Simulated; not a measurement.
# Ho2Ga6, r2SCAN: a self-consistent calculation at fixed positions

Program: an electronic-structure code (development build), plane waves with its own PAW datasets. The cell matches entry 1522286 of the Crystallography Open Database, at 0.999 times its volume per atom.

## Input

Lengths are in Å, energies in eV and positions fractional. Keys for the starting density, mixing and convergence are left out.

```yaml
crystal:
  lattice:
    - [4.22420092, 0.0, 4.22420092]
    - [0.0, 4.22420092, 0.0]
    - [4.22420092, 0.0, -4.22420092]
  atoms:
    - { symbol: Ho, position: [0.0, 0.0, 0.0], spin: 4.0 }
    - { symbol: Ho, position: [0.5, 0.0, 0.5], spin: -4.0 }
    - { symbol: Ga, position: [0.25, 0.5, 0.75], spin: 0.0 }
    - { symbol: Ga, position: [0.75, 0.5, 0.25], spin: 0.0 }
    - { symbol: Ga, position: [0.0, 0.0, 0.5], spin: 0.0 }
    - { symbol: Ga, position: [0.5, 0.0, 0.0], spin: 0.0 }
    - { symbol: Ga, position: [0.25, 0.5, 0.25], spin: 0.0 }
    - { symbol: Ga, position: [0.75, 0.5, 0.75], spin: 0.0 }
kpoints:
  mp_grid: { grid: [3, 4, 3], shift: [0.5, 0.5, 0.5] }
magnetization:
  spin_polarized: true
scf:
  occupations: { method: fermi_dirac, width: 0.0242 }
hamiltonian:
  pseudopotentials: { kind: paw }
  xc: r2scan
basis:
  ecutwfc: 500
```

## Result

- Free energy: -45409.8888 eV per cell, -5676.2361 eV per atom (its zero depends on the PAW datasets)
- Energy extrapolated to zero smearing: -45409.8832 eV per cell
- Valence electrons: 120
- k-points at the start of the run: 18 (the crystal's symmetry wasn't imposed)
- Spin: collinear
- Total spin moment of the cell: about 0.0 μB

Electrons near each atom are the smooth valence density's integral over a sphere (radii in Å: Ho 1.40, Ga 1.40). The spheres may overlap, only waves up to 11 Å⁻¹ are summed, and the values aren't ionic charges. The spin moments are the program's own, from other spheres that don't overlap.

| Atom | Electrons | Spin moment, μB |
|---|---|---|
| Ho 1 | 18.84 | 3.97 |
| Ho 2 | 18.84 | -3.97 |
| Ga 3 | 11.99 | 0.00 |
| Ga 4 | 11.99 | 0.00 |
| Ga 5 | 11.98 | 0.00 |
| Ga 6 | 11.98 | 0.00 |
| Ga 7 | 11.99 | 0.00 |
| Ga 8 | 11.99 | 0.00 |

Long-wave Fourier components of the smooth valence density, as its integral over the cell times exp(-iG·r), in electrons:

| h k l | d, Å | Re | Im |
|---|---|---|---|
| 1 0 -1 | 4.224 | 11.5 | 0.00 |
| 0 1 0 | 4.224 | 11.4 | 0.00 |
| 1 0 1 | 4.224 | 11.5 | 0.00 |
| 0 0 2 | 2.987 | 8.45 | 0.00 |
| 1 1 -1 | 2.987 | 8.47 | 0.00 |
| 1 -1 -1 | 2.987 | 8.47 | 0.00 |
| 1 1 1 | 2.987 | 8.47 | 0.00 |
| 1 -1 1 | 2.987 | 8.47 | 0.00 |
| 2 0 0 | 2.987 | 8.45 | 0.00 |
| 0 1 2 | 2.439 | 70.6 | 0.00 |
| 0 1 -2 | 2.439 | 70.6 | 0.00 |
| 2 1 0 | 2.439 | 70.6 | 0.00 |
| 2 -1 0 | 2.439 | 70.6 | 0.00 |
| 2 0 -2 | 2.112 | 62.9 | 0.00 |

This state isn't known to be the ground state. An open f shell has many self-consistent states, and a run often ends in a higher one.
